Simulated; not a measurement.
# TiSm2Ge2, a composed functional: a self-consistent calculation at fixed positions

Program: an electronic-structure code (development build), plane waves with its own PAW datasets. The cell is a crystal's, with a point defect. It was generated, and needn't be a real material.

## Input

Lengths are in Å, energies in eV and positions fractional. Keys for the starting density, mixing and convergence are left out.

```yaml
crystal:
  lattice:
    - [4.090273, 0.045193, -0.036059]
    - [0.045193, 4.099861, -0.001704]
    - [-0.068569, -0.00324, 7.724677]
  atoms:
    - { symbol: Ti, position: [0.240493, 0.736048, 0.991005] }
    - { symbol: Sm, position: [0.270922, 0.229825, 0.652878] }
    - { symbol: Sm, position: [0.730485, 0.737531, 0.333615] }
    - { symbol: Ge, position: [0.223921, 0.274373, 0.298995] }
    - { symbol: Ge, position: [0.717175, 0.743465, 0.713953] }
kpoints:
  mp_grid: { grid: [5, 5, 3], shift: [0.5, 0.0, 0.0] }
magnetization:
  spin_polarized: false
scf:
  occupations: { method: cold, width: 0.0145 }
  lower_state_search: "off"
hamiltonian:
  pseudopotentials: { kind: paw }
  xc:
    exchange: { pbe: { weight: 1.0, kappa: 0.884, mu: 0.2739 } }
    correlation: lyp
basis:
  ecutwfc: 420
```

## Result

- Free energy: -27752.1421 eV per cell, -5550.4284 eV per atom (its zero depends on the PAW datasets)
- Energy extrapolated to zero smearing: -27752.1422 eV per cell
- Valence electrons: 72
- k-points at the start of the run: 38
- Spin: not polarised

Electrons near each atom are the smooth valence density's integral over a sphere (radii in Å: Ti 1.40, Sm 1.40, Ge 1.40). The spheres may overlap, only waves up to 11 Å⁻¹ are summed, and the values aren't ionic charges.

| Atom | Electrons |
|---|---|
| Ti 1 | 10.53 |
| Sm 2 | 13.87 |
| Sm 3 | 13.79 |
| Ge 4 | 13.16 |
| Ge 5 | 13.13 |

Long-wave Fourier components of the smooth valence density, as its integral over the cell times exp(-iG·r), in electrons:

| h k l | d, Å | Re | Im |
|---|---|---|---|
| 0 0 1 | 7.724 | -11.4 | 0.25 |
| 0 1 0 | 4.099 | -2.48 | 8.97 |
| 1 0 0 | 4.089 | -2.79 | -8.92 |
| 0 0 2 | 3.862 | -19.5 | 1.82 |
| 1 0 -1 | 3.641 | 4.80 | -2.84 |
| 0 1 -1 | 3.622 | 3.62 | 6.88 |
| 0 1 1 | 3.620 | -4.55 | 12.6 |
| 1 0 1 | 3.588 | -1.14 | -10.5 |
| 1 1 0 | 2.927 | -28.5 | -3.05 |
| 1 -1 0 | 2.864 | 27.4 | 3.02 |
| 1 0 -2 | 2.833 | 6.33 | -10.6 |
| 0 1 -2 | 2.812 | 6.88 | 6.80 |
| 0 1 2 | 2.810 | -5.11 | 2.32 |
| 1 0 2 | 2.783 | -2.71 | -6.69 |

This state isn't known to be the ground state.
